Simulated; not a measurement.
# NbRh3, HSE06: a self-consistent calculation at fixed positions

Program: an electronic-structure code (development build), plane waves with its own PAW datasets. The cell is a known structure type with other elements put in, at an estimated volume. It was generated, and needn't be a real material.

## Input

Lengths are in Å, energies in eV and positions fractional. Keys for the starting density, mixing and convergence are left out.

```yaml
crystal:
  lattice:
    - [3.831868, 0.0, 0.0]
    - [0.0, 3.831868, 0.0]
    - [0.0, 0.0, 3.831868]
  atoms:
    - { symbol: Nb, position: [0.0, 0.0, 0.0] }
    - { symbol: Rh, position: [0.0, 0.5, 0.5] }
    - { symbol: Rh, position: [0.5, 0.0, 0.5] }
    - { symbol: Rh, position: [0.5, 0.5, 0.0] }
kpoints:
  mp_grid: { grid: [3, 3, 3], shift: [0, 0, 0] }
magnetization:
  spin_polarized: false
scf:
  occupations: { method: fermi_dirac, width: 0.0293 }
hamiltonian:
  pseudopotentials: { kind: paw }
  xc: hse06
basis:
  ecutwfc: 420
```

## Result

The hybrid ran on the mesh above. Its free energy and density were then corrected to a 5×5×5 mesh, by adding the change that a PBE run showed between the two meshes.

- Free energy: -23771.0970 eV per cell, -5942.7742 eV per atom (its zero depends on the PAW datasets)
- Valence electrons: 64
- k-points at the start of the run: 4
- Spin: not polarised

Electrons near each atom are the smooth valence density's integral over a sphere (radii in Å: Nb 1.40, Rh 1.40). The spheres may overlap, only waves up to 11 Å⁻¹ are summed, and the values aren't ionic charges.

| Atom | Electrons |
|---|---|
| Nb 1 | 11.43 |
| Rh 2 | 16.61 |
| Rh 3 | 16.61 |
| Rh 4 | 16.61 |

Long-wave Fourier components of the smooth valence density, as its integral over the cell times exp(-iG·r), in electrons:

| h k l | d, Å | Re | Im |
|---|---|---|---|
| 0 0 1 | 3.832 | -4.28 | 0.00 |
| 0 1 0 | 3.832 | -4.28 | 0.00 |
| 1 0 0 | 3.832 | -4.28 | 0.00 |
| 0 1 1 | 2.709 | -3.84 | 0.00 |
| 0 1 -1 | 2.709 | -3.84 | 0.00 |
| 1 0 1 | 2.709 | -3.84 | 0.00 |
| 1 0 -1 | 2.709 | -3.84 | 0.00 |
| 1 1 0 | 2.709 | -3.84 | 0.00 |
| 1 -1 0 | 2.709 | -3.84 | 0.00 |
| 1 1 1 | 2.212 | 27.3 | 0.00 |
| 1 1 -1 | 2.212 | 27.3 | 0.00 |
| 1 -1 1 | 2.212 | 27.3 | 0.00 |
| 1 -1 -1 | 2.212 | 27.3 | 0.00 |
| 0 0 2 | 1.916 | 21.9 | 0.00 |

This state isn't known to be the ground state.
